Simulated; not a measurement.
# F2Se2Er2, a composed functional: a self-consistent calculation at fixed positions

Program: an electronic-structure code (development build), plane waves with its own PAW datasets. The cell is a known structure type with other elements put in, at an estimated volume. It was generated, and needn't be a real material.

## Input

Lengths are in Å, energies in eV and positions fractional. Keys for the starting density, mixing and convergence are left out.

```yaml
crystal:
  lattice:
    - [3.799272, 0.0, 0.0]
    - [0.0, 3.799272, 0.0]
    - [0.0, 0.0, 6.910109]
  atoms:
    - { symbol: F, position: [0.75, 0.25, 0.0] }
    - { symbol: F, position: [0.25, 0.75, 0.0] }
    - { symbol: Se, position: [0.25, 0.25, 0.6449] }
    - { symbol: Se, position: [0.75, 0.75, 0.3551] }
    - { symbol: Er, position: [0.25, 0.25, 0.22864] }
    - { symbol: Er, position: [0.75, 0.75, 0.77136] }
kpoints:
  mp_grid: { grid: [5, 5, 3], shift: [0.0, 0.0, 0.0] }
magnetization:
  spin_polarized: false
scf:
  occupations: { method: cold, width: 0.2791 }
hamiltonian:
  pseudopotentials: { kind: paw }
  xc: { exchange: r2scan, correlation: pbe }
basis:
  ecutwfc: 500
```

## Result

- Free energy: -36775.6138 eV per cell, -6129.2690 eV per atom (its zero depends on the PAW datasets)
- Energy extrapolated to zero smearing: -36775.4757 eV per cell
- Valence electrons: 90
- k-points at the start of the run: 38 (the crystal's symmetry wasn't imposed)
- Spin: not polarised

Electrons near each atom are the smooth valence density's integral over a sphere (radii in Å: F 0.96, Se 1.40, Er 1.40). The spheres may overlap, only waves up to 11 Å⁻¹ are summed, and the values aren't ionic charges.

| Atom | Electrons |
|---|---|
| F 1 | 6.77 |
| F 2 | 6.78 |
| Se 3 | 15.25 |
| Se 4 | 15.25 |
| Er 5 | 19.87 |
| Er 6 | 19.87 |

Long-wave Fourier components of the smooth valence density, as the integral over the cell of the density times exp(-iG·r), in electrons:

| h k l | d, Å | Re | Im |
|---|---|---|---|
| 0 0 1 | 6.910 | 0.56 | 0.00 |
| 0 0 2 | 3.455 | -24.5 | 0.00 |
| 0 1 1 | 3.329 | -12.0 | 0.01 |
| 0 1 -1 | 3.329 | 12.0 | -0.01 |
| 1 0 1 | 3.329 | -12.0 | -0.01 |
| 1 0 -1 | 3.329 | 12.0 | 0.01 |
| 1 1 0 | 2.687 | -36.7 | 0.00 |
| 1 -1 0 | 2.687 | 36.7 | 0.04 |
| 0 1 2 | 2.556 | -25.7 | 0.00 |
| 0 1 -2 | 2.556 | 25.7 | 0.00 |
| 1 0 2 | 2.556 | -25.7 | 0.00 |
| 1 0 -2 | 2.556 | 25.7 | 0.00 |
| 1 1 1 | 2.504 | 18.3 | 0.00 |
| 1 1 -1 | 2.504 | 18.2 | 0.00 |

This state isn't known to be the ground state. Spin polarisation was switched off, and a magnetic state may lie much lower.
